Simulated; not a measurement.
# H6Cs2Be2, r2SCAN: a self-consistent calculation at fixed positions

Program: an electronic-structure code (development build), plane waves with its own PAW datasets. The cell is disordered. It was generated, and needn't be a real material.

## Input

Lengths are in Å, energies in eV and positions fractional. Keys for the starting density, mixing and convergence are left out.

```yaml
crystal:
  lattice:
    - [5.907378, 0.338626, 0.510947]
    - [-0.378592, 6.808834, 0.093751]
    - [-1.806832, -0.554308, 5.638546]
  atoms:
    - { symbol: H, position: [0.368069, 0.912471, 0.750091] }
    - { symbol: H, position: [0.580096, 0.934462, 0.567715] }
    - { symbol: Cs, position: [0.534023, 0.323341, 0.326449] }
    - { symbol: Cs, position: [0.967616, 0.892145, 0.999415] }
    - { symbol: H, position: [0.734974, 0.490211, 0.946432] }
    - { symbol: H, position: [0.467753, 0.735504, 0.142201] }
    - { symbol: H, position: [0.530238, 0.343142, 0.825184] }
    - { symbol: H, position: [0.836749, 0.300601, 0.842741] }
    - { symbol: Be, position: [0.012455, 0.637614, 0.490746] }
    - { symbol: Be, position: [0.109483, 0.315509, 0.654941] }
kpoints:
  mp_grid: { grid: [3, 3, 3], shift: [0.5, 0.5, 0.5] }
magnetization:
  spin_polarized: false
scf:
  occupations: { method: fermi_dirac }
  lower_state_search: "off"
hamiltonian:
  pseudopotentials: { kind: paw }
  xc: r2scan
basis:
  ecutwfc: 500
```

## Result

- Free energy: -11642.3120 eV per cell, -1164.2312 eV per atom (its zero depends on the PAW datasets)
- Energy extrapolated to zero smearing: -11642.2613 eV per cell
- Valence electrons: 28
- k-points at the start of the run: 14
- Spin: not polarised

Electrons near each atom are the smooth valence density's integral over a sphere (radii in Å: H 0.66, Cs 1.40, Be 1.31). The spheres may overlap, only waves up to 11 Å⁻¹ are summed, and the values aren't ionic charges.

| Atom | Electrons |
|---|---|
| H 1 | 0.46 |
| H 2 | 0.47 |
| Cs 3 | 6.69 |
| Cs 4 | 6.68 |
| H 5 | 0.47 |
| H 6 | 0.52 |
| H 7 | 0.51 |
| H 8 | 0.51 |
| Be 9 | 1.12 |
| Be 10 | 1.14 |

Long-wave Fourier components of the smooth valence density, as its integral over the cell times exp(-iG·r), in electrons:

| h k l | d, Å | Re | Im |
|---|---|---|---|
| 0 1 0 | 6.806 | 0.60 | -1.91 |
| 1 0 0 | 5.785 | -0.79 | 3.12 |
| 0 0 1 | 5.781 | 2.89 | -2.08 |
| 1 0 -1 | 4.649 | 5.22 | -3.03 |
| 0 1 -1 | 4.553 | 6.04 | 2.76 |
| 1 -1 0 | 4.434 | 3.51 | -7.01 |
| 1 1 0 | 4.383 | 5.52 | 5.75 |
| 0 1 1 | 4.273 | 2.21 | 6.44 |
| 1 1 -1 | 3.917 | 0.33 | 2.76 |
| 1 -1 -1 | 3.765 | 6.98 | 1.04 |
| 1 0 1 | 3.693 | 5.44 | 4.99 |
| 0 2 0 | 3.403 | -2.02 | 8.98 |
| 1 -1 1 | 3.314 | 0.99 | -2.59 |
| 1 1 1 | 3.182 | 5.93 | -2.00 |

This state isn't known to be the ground state.
